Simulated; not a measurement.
# Os2Si2La, PBE with spin-orbit coupling: a self-consistent calculation at fixed positions

Program: an electronic-structure code (development build), plane waves with its own PAW datasets. The cell is strained, with displaced atoms. It was generated, and needn't be a real material.

## Input

Lengths are in Å, energies in eV and positions fractional. Keys for the starting density, mixing and convergence are left out.

```yaml
crystal:
  lattice:
    - [-0.010362, 4.220984, -0.06605]
    - [4.235753, -0.010362, 0.027425]
    - [2.079844, 2.184431, -4.837967]
  atoms:
    - { symbol: Os, position: [0.775612, 0.308003, 0.535348] }
    - { symbol: Os, position: [0.288885, 0.785303, 0.506515] }
    - { symbol: Si, position: [0.3642, 0.303769, 0.238257] }
    - { symbol: Si, position: [0.605247, 0.657206, 0.731309] }
    - { symbol: La, position: [0.987403, 0.969651, 0.002434] }
kpoints:
  mp_grid: { grid: [5, 5, 4], shift: [0.0, 0.5, 0.0] }
magnetization:
  noncollinear: true
  spin_orbit: true
scf:
  occupations: { method: fermi_dirac }
hamiltonian:
  pseudopotentials: { kind: paw_fr }
  xc: pbe
basis:
  ecutwfc: 420
```

## Result

- Free energy: -30355.1014 eV per cell, -6071.0203 eV per atom (its zero depends on the PAW datasets)
- Energy extrapolated to zero smearing: -30355.0550 eV per cell
- Valence electrons: 51
- k-points at the start of the run: 51
- Spin: spinor wavefunctions, with every site's spin moment under 0.01 μB

Electrons near each atom are the smooth valence density's integral over a sphere (radii in Å: Os 1.40, Si 1.40, La 1.40). The spheres may overlap, only waves up to 11 Å⁻¹ are summed, and the values aren't ionic charges.

| Atom | Electrons |
|---|---|
| Os 1 | 15.17 |
| Os 2 | 15.35 |
| Si 3 | 4.11 |
| Si 4 | 4.65 |
| La 5 | 8.37 |

Long-wave Fourier components of the smooth valence density, as its integral over the cell times exp(-iG·r), in electrons:

| h k l | d, Å | Re | Im |
|---|---|---|---|
| 0 0 1 | 4.816 | -18.1 | 3.24 |
| 1 0 1 | 3.911 | 2.31 | 0.26 |
| 0 1 0 | 3.896 | 2.57 | 1.41 |
| 0 1 1 | 3.858 | 5.78 | -1.24 |
| 1 0 0 | 3.820 | 2.09 | 0.39 |
| 1 -1 0 | 2.996 | -12.0 | -2.18 |
| 1 1 1 | 2.982 | -8.67 | 12.4 |
| 1 0 2 | 2.596 | 5.90 | -0.54 |
| 1 -1 1 | 2.581 | 17.7 | -0.97 |
| 0 1 -1 | 2.575 | 3.77 | 0.74 |
| 1 1 2 | 2.551 | 13.6 | -9.38 |
| 0 1 2 | 2.543 | 0.24 | 2.69 |
| 1 1 0 | 2.521 | 15.3 | -6.54 |
| 1 0 -1 | 2.517 | 5.59 | 0.18 |

This state isn't known to be the ground state.
